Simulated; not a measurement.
# O6PtNa2H6, PBE: a self-consistent calculation at fixed positions

Program: an electronic-structure code (development build), plane waves with its own PAW datasets. The cell is strained, with displaced atoms. It was generated, and needn't be a real material.

## Input

Lengths are in Å, energies in eV and positions fractional. Keys for the starting density, mixing and convergence are left out.

```yaml
crystal:
  lattice:
    - [2.936972, 5.107319, -0.019787]
    - [-2.955782, 5.118179, -0.018876]
    - [-0.000743, -0.018203, 4.794176]
  atoms:
    - { symbol: O, position: [0.295421, 0.729761, 0.2462] }
    - { symbol: O, position: [0.975974, 0.301432, 0.256637] }
    - { symbol: O, position: [0.725711, 0.979262, 0.259399] }
    - { symbol: O, position: [0.7119, 0.267122, 0.73782] }
    - { symbol: O, position: [0.012899, 0.706596, 0.742489] }
    - { symbol: O, position: [0.279583, 0.022975, 0.745439] }
    - { symbol: Pt, position: [0.001529, 0.999133, 0.006485] }
    - { symbol: Na, position: [0.335181, 0.330029, 0.013956] }
    - { symbol: Na, position: [0.668875, 0.670424, 0.000376] }
    - { symbol: H, position: [0.345318, 0.805766, 0.404443] }
    - { symbol: H, position: [0.859158, 0.340198, 0.40512] }
    - { symbol: H, position: [0.812203, 0.848477, 0.404057] }
    - { symbol: H, position: [0.651693, 0.200586, 0.591677] }
    - { symbol: H, position: [0.147055, 0.654558, 0.601955] }
    - { symbol: H, position: [0.196141, 0.148591, 0.593913] }
kpoints:
  mp_grid: { grid: [4, 4, 4], shift: [0.0, 0.5, 0.5] }
magnetization:
  spin_polarized: false
scf:
  occupations: { method: fermi_dirac }
  lower_state_search: "off"
hamiltonian:
  pseudopotentials: { kind: paw }
  xc: pbe
basis:
  ecutwfc: 420
```

## Result

- Free energy: -18996.7948 eV per cell, -1266.4530 eV per atom (its zero depends on the PAW datasets)
- Energy extrapolated to zero smearing: -18996.7948 eV per cell
- Valence electrons: 78
- k-points at the start of the run: 32
- Spin: not polarised

Electrons near each atom are the smooth valence density's integral over a sphere (radii in Å: O 0.95, Pt 1.40, Na 1.40, H 0.66). The spheres may overlap, only waves up to 11 Å⁻¹ are summed, and the values aren't ionic charges.

| Atom | Electrons |
|---|---|
| O 1 | 5.81 |
| O 2 | 5.84 |
| O 3 | 5.81 |
| O 4 | 5.83 |
| O 5 | 5.80 |
| O 6 | 5.79 |
| Pt 7 | 17.08 |
| Na 8 | 8.33 |
| Na 9 | 8.37 |
| H 10 | 0.99 |
| H 11 | 1.14 |
| H 12 | 1.05 |
| H 13 | 1.10 |
| H 14 | 1.06 |
| H 15 | 1.03 |

Long-wave Fourier components of the smooth valence density, as its integral over the cell times exp(-iG·r), in electrons:

| h k l | d, Å | Re | Im |
|---|---|---|---|
| 0 1 0 | 5.114 | 14.1 | 0.05 |
| 1 1 0 | 5.113 | 12.7 | -0.04 |
| 1 0 0 | 5.098 | 13.7 | 0.43 |
| 0 0 1 | 4.794 | 25.0 | -1.25 |
| 1 1 -1 | 3.510 | 6.05 | 0.27 |
| 0 1 -1 | 3.504 | 2.74 | 0.47 |
| 1 0 -1 | 3.499 | 2.78 | -0.53 |
| 0 1 1 | 3.491 | 6.27 | 0.69 |
| 1 0 1 | 3.485 | 5.60 | -0.73 |
| 1 1 1 | 3.484 | 2.35 | -0.66 |
| 1 2 0 | 2.955 | 11.2 | 0.02 |
| 1 -1 0 | 2.946 | 10.5 | -0.27 |
| 2 1 0 | 2.946 | 10.6 | -0.04 |
| 0 2 0 | 2.557 | -5.56 | 0.22 |

This state isn't known to be the ground state.
